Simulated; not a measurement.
# SrO6GeTe, r2SCAN: a self-consistent calculation at fixed positions

Program: an electronic-structure code (development build), plane waves with its own PAW datasets. The cell is strained, with displaced atoms. It was generated, and needn't be a real material.

## Input

Lengths are in Å, energies in eV and positions fractional. Keys for the starting density, mixing and convergence are left out.

```yaml
crystal:
  lattice:
    - [2.411462, 4.318578, -0.178884]
    - [-2.440892, 4.335569, -0.042108]
    - [-0.14591, -0.13611, 5.372675]
  atoms:
    - { symbol: Sr, position: [0.001775, 0.998758, 0.999393] }
    - { symbol: O, position: [0.387078, 0.624452, 0.314235] }
    - { symbol: O, position: [0.994108, 0.376642, 0.309748] }
    - { symbol: O, position: [0.628054, 0.988689, 0.319654] }
    - { symbol: O, position: [0.002441, 0.625375, 0.687464] }
    - { symbol: O, position: [0.619877, 0.383554, 0.691853] }
    - { symbol: O, position: [0.380298, 0.007274, 0.685732] }
    - { symbol: Ge, position: [0.664445, 0.670572, 0.498512] }
    - { symbol: Te, position: [0.337951, 0.33325, 0.494828] }
kpoints:
  mp_grid: { grid: [4, 4, 4], shift: [0.0, 0.0, 0.5] }
magnetization:
  spin_polarized: false
scf:
  occupations: { method: fermi_dirac, width: 0.0638 }
  lower_state_search: "off"
hamiltonian:
  pseudopotentials: { kind: paw }
  xc: r2scan
basis:
  ecutwfc: 500
```

## Result

- Free energy: -18265.1755 eV per cell, -2029.4639 eV per atom (its zero depends on the PAW datasets)
- Energy extrapolated to zero smearing: -18265.1755 eV per cell
- Valence electrons: 76
- k-points at the start of the run: 32
- Spin: not polarised

Electrons near each atom are the smooth valence density's integral over a sphere (radii in Å: Sr 1.40, O 0.95, Ge 1.40, Te 1.40). The spheres may overlap, only waves up to 11 Å⁻¹ are summed, and the values aren't ionic charges.

| Atom | Electrons |
|---|---|
| Sr 1 | 8.05 |
| O 2 | 5.97 |
| O 3 | 5.93 |
| O 4 | 5.94 |
| O 5 | 5.91 |
| O 6 | 5.95 |
| O 7 | 5.91 |
| Ge 8 | 15.46 |
| Te 9 | 16.18 |

Long-wave Fourier components of the smooth valence density, as the integral over the cell of the density times exp(-iG·r), in electrons:

| h k l | d, Å | Re | Im |
|---|---|---|---|
| 0 0 1 | 5.361 | -30.2 | -0.33 |
| 1 1 0 | 4.323 | -9.36 | 0.17 |
| 0 1 0 | 4.244 | -9.17 | 0.18 |
| 1 0 0 | 4.212 | -10.0 | 0.15 |
| 1 1 -1 | 3.453 | 17.9 | -0.35 |
| 1 0 -1 | 3.436 | 17.5 | -0.41 |
| 0 1 1 | 3.366 | 16.4 | -0.32 |
| 0 1 -1 | 3.290 | 15.8 | -0.66 |
| 1 1 1 | 3.284 | 15.9 | 0.07 |
| 1 0 1 | 3.200 | 17.1 | -0.39 |
| 0 0 2 | 2.681 | 3.58 | 1.04 |
| 1 2 0 | 2.487 | 7.84 | -0.07 |
| 2 1 0 | 2.467 | 8.99 | -0.17 |
| 1 -1 0 | 2.423 | 9.21 | 0.15 |

This state isn't known to be the ground state.
